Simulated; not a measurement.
# HoClO4Bi2, PBE: a self-consistent calculation at fixed positions

Program: an electronic-structure code (development build), plane waves with its own PAW datasets. The cell matches entry 1526501 of the Crystallography Open Database, at 1.038 times its volume per atom.

## Input

Lengths are in Å, energies in eV and positions fractional. Keys for the starting density, mixing and convergence are left out.

```yaml
crystal:
  lattice:
    - [3.89720239, 0.0, 0.0]
    - [0.0, 3.89720239, 0.0]
    - [0.0, 0.0, 8.99556887]
  atoms:
    - { symbol: Ho, position: [0.0, 0.0, 0.0] }
    - { symbol: Cl, position: [0.0, 0.0, 0.5] }
    - { symbol: O, position: [0.5, 0.0, 0.847] }
    - { symbol: O, position: [0.0, 0.5, 0.847] }
    - { symbol: O, position: [0.5, 0.0, 0.153] }
    - { symbol: O, position: [0.0, 0.5, 0.153] }
    - { symbol: Bi, position: [0.5, 0.5, 0.7191] }
    - { symbol: Bi, position: [0.5, 0.5, 0.2809] }
kpoints:
  mp_grid: { grid: [5, 5, 2], shift: [0.5, 0.5, 0.0] }
magnetization:
  spin_polarized: true
scf:
  occupations: { method: fermi_dirac }
hamiltonian:
  pseudopotentials: { kind: paw }
  xc: pbe
basis:
  ecutwfc: 420
```

## Result

- Free energy: -39467.3663 eV per cell, -4933.4208 eV per atom (its zero depends on the PAW datasets)
- Energy extrapolated to zero smearing: -39467.3620 eV per cell
- Valence electrons: 82
- k-points at the start of the run: 26 (the crystal's symmetry wasn't imposed)
- Spin: collinear
- Total spin moment of the cell: about 4.0 μB

Electrons near each atom are the smooth valence density's integral over a sphere (radii in Å: Ho 1.40, Cl 1.28, O 0.95, Bi 1.40). The spheres may overlap, only waves up to 11 Å⁻¹ are summed, and the values aren't ionic charges. The spin moments are the program's own, from other spheres that don't overlap.

| Atom | Electrons | Spin moment, μB |
|---|---|---|
| Ho 1 | 18.84 | 3.87 |
| Cl 2 | 6.18 | 0.00 |
| O 3 | 5.67 | 0.02 |
| O 4 | 5.67 | 0.02 |
| O 5 | 5.67 | 0.02 |
| O 6 | 5.67 | 0.02 |
| Bi 7 | 12.69 | 0.00 |
| Bi 8 | 12.69 | 0.00 |

Long-wave Fourier components of the smooth valence density, as its integral over the cell times exp(-iG·r), in electrons:

| h k l | d, Å | Re | Im |
|---|---|---|---|
| 0 0 1 | 8.996 | 21.3 | 0.00 |
| 0 0 2 | 4.498 | -5.44 | 0.00 |
| 0 1 0 | 3.897 | 0.85 | 0.00 |
| 1 0 0 | 3.897 | 0.85 | 0.00 |
| 0 1 1 | 3.576 | 14.3 | 0.00 |
| 0 1 -1 | 3.576 | 14.3 | 0.00 |
| 1 0 1 | 3.576 | 14.3 | 0.00 |
| 1 0 -1 | 3.576 | 14.3 | 0.00 |
| 0 0 3 | 2.998 | 1.07 | 0.00 |
| 0 1 2 | 2.945 | 30.9 | 0.00 |
| 0 1 -2 | 2.945 | 30.9 | 0.00 |
| 1 0 2 | 2.945 | 30.9 | 0.00 |
| 1 0 -2 | 2.945 | 30.9 | 0.00 |
| 1 1 0 | 2.756 | 12.9 | 0.00 |

This state isn't known to be the ground state. An open f shell has many self-consistent states, and a run often ends in a higher one.
